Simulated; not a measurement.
# Sc2Ge2Au2, a composed functional: a self-consistent calculation at fixed positions

Program: an electronic-structure code (development build), plane waves with its own PAW datasets. The cell is strained, with displaced atoms. It was generated, and needn't be a real material.

## Input

Lengths are in Å, energies in eV and positions fractional. Keys for the starting density, mixing and convergence are left out.

```yaml
crystal:
  lattice:
    - [2.07562, 3.624608, -0.009767]
    - [-2.11564, 3.647714, -0.025208]
    - [0.024536, -0.032087, 6.694542]
  atoms:
    - { symbol: Sc, position: [0.99726, 0.008807, 0.00493] }
    - { symbol: Sc, position: [0.990051, 0.994008, 0.502104] }
    - { symbol: Ge, position: [0.320341, 0.332011, 0.301964] }
    - { symbol: Ge, position: [0.683669, 0.661655, 0.79721] }
    - { symbol: Au, position: [0.336856, 0.344824, 0.709309] }
    - { symbol: Au, position: [0.658429, 0.675854, 0.204517] }
kpoints:
  mp_grid: { grid: [5, 5, 3], shift: [0.5, 0.5, 0.5] }
magnetization:
  spin_polarized: false
scf:
  occupations: { method: fermi_dirac }
  lower_state_search: "off"
hamiltonian:
  pseudopotentials: { kind: paw }
  xc: { exchange: { slater: 0.6, pbe: 0.4 }, correlation: vwn5 }
basis:
  ecutwfc: 420
```

## Result

- Free energy: -38795.0158 eV per cell, -6465.8360 eV per atom (its zero depends on the PAW datasets)
- Energy extrapolated to zero smearing: -38794.9931 eV per cell
- Valence electrons: 88
- k-points at the start of the run: 38
- Spin: not polarised

Electrons near each atom are the smooth valence density's integral over a sphere (radii in Å: Sc 1.40, Ge 1.40, Au 1.40). The spheres may overlap, only waves up to 11 Å⁻¹ are summed, and the values aren't ionic charges.

| Atom | Electrons |
|---|---|
| Sc 1 | 9.70 |
| Sc 2 | 9.70 |
| Ge 3 | 13.41 |
| Ge 4 | 13.43 |
| Au 5 | 18.26 |
| Au 6 | 18.26 |

Long-wave Fourier components of the smooth valence density, as the integral over the cell of the density times exp(-iG·r), in electrons:

| h k l | d, Å | Re | Im |
|---|---|---|---|
| 0 0 1 | 6.694 | 0.13 | 0.08 |
| 0 1 0 | 3.648 | -9.97 | 0.55 |
| 1 1 0 | 3.636 | -10.1 | 1.01 |
| 1 0 0 | 3.614 | -8.65 | 0.48 |
| 0 0 2 | 3.347 | -24.8 | -1.75 |
| 0 1 -1 | 3.219 | -3.84 | 12.3 |
| 1 1 -1 | 3.208 | 5.19 | -12.9 |
| 0 1 1 | 3.189 | 4.22 | 8.51 |
| 1 1 1 | 3.182 | -5.60 | -10.9 |
| 1 0 1 | 3.182 | 2.65 | 11.2 |
| 1 0 -1 | 3.178 | -2.79 | 10.6 |
| 0 1 -2 | 2.480 | 24.7 | 0.16 |
| 1 1 -2 | 2.474 | 26.4 | 1.65 |
| 1 0 2 | 2.458 | 25.5 | 0.99 |

This state isn't known to be the ground state.
